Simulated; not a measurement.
# RbScS2, PBE: a self-consistent calculation at fixed positions

Program: an electronic-structure code (development build), plane waves with its own PAW datasets. The cell is a slab in vacuum. It was generated, and needn't be a real material.

## Input

Lengths are in Å, energies in eV and positions fractional. Keys for the starting density, mixing and convergence are left out.

```yaml
crystal:
  lattice:
    - [9.165121, 0.0, 0.0]
    - [-0.25733, -3.749787, 0.0]
    - [0.0, 0.0, 16.56658332]
  atoms:
    - { symbol: Rb, position: [0.117199, 0.741254, 0.50809448] }
    - { symbol: Sc, position: [0.610308, 0.771629, 0.4992558] }
    - { symbol: S, position: [0.37686, 0.275807, 0.49084247] }
    - { symbol: S, position: [0.819203, 0.339133, 0.50915753] }
kpoints:
  mp_grid: { grid: [2, 5, 1], shift: [0.0, 0.0, 0.0] }
magnetization:
  spin_polarized: false
scf:
  occupations: { method: fermi_dirac }
hamiltonian:
  pseudopotentials: { kind: paw }
  xc: pbe
basis:
  ecutwfc: 420
```

## Result

- Free energy: -7211.3732 eV per cell, -1802.8433 eV per atom (its zero depends on the PAW datasets)
- Energy extrapolated to zero smearing: -7211.3719 eV per cell
- Valence electrons: 32
- k-points at the start of the run: 6
- Spin: not polarised

Electrons near each atom are the smooth valence density's integral over a sphere (radii in Å: Rb 1.40, Sc 1.40, S 1.32). The spheres may overlap, only waves up to 11 Å⁻¹ are summed, and the values aren't ionic charges.

| Atom | Electrons |
|---|---|
| Rb 1 | 7.49 |
| Sc 2 | 9.20 |
| S 3 | 5.21 |
| S 4 | 5.24 |

Long-wave Fourier components of the smooth valence density, as its integral over the cell times exp(-iG·r), in electrons:

| h k l | d, Å | Re | Im |
|---|---|---|---|
| 0 0 1 | 16.567 | -31.1 | 0.38 |
| 1 0 0 | 9.144 | -3.47 | 2.17 |
| 0 0 2 | 8.283 | 28.8 | -0.70 |
| 1 0 1 | 8.005 | 3.16 | -1.46 |
| 1 0 -1 | 8.005 | 3.68 | -2.85 |
| 1 0 2 | 6.139 | -2.83 | 0.83 |
| 1 0 -2 | 6.139 | -3.73 | 3.39 |
| 0 0 3 | 5.522 | -25.4 | 0.93 |
| 1 0 3 | 4.727 | 2.57 | -0.38 |
| 1 0 -3 | 4.727 | 3.64 | -3.73 |
| 2 0 0 | 4.572 | -0.75 | -5.90 |
| 2 0 1 | 4.407 | 1.01 | 5.78 |
| 2 0 -1 | 4.407 | 0.36 | 6.10 |
| 0 0 4 | 4.142 | 21.5 | -1.05 |

This state isn't known to be the ground state.
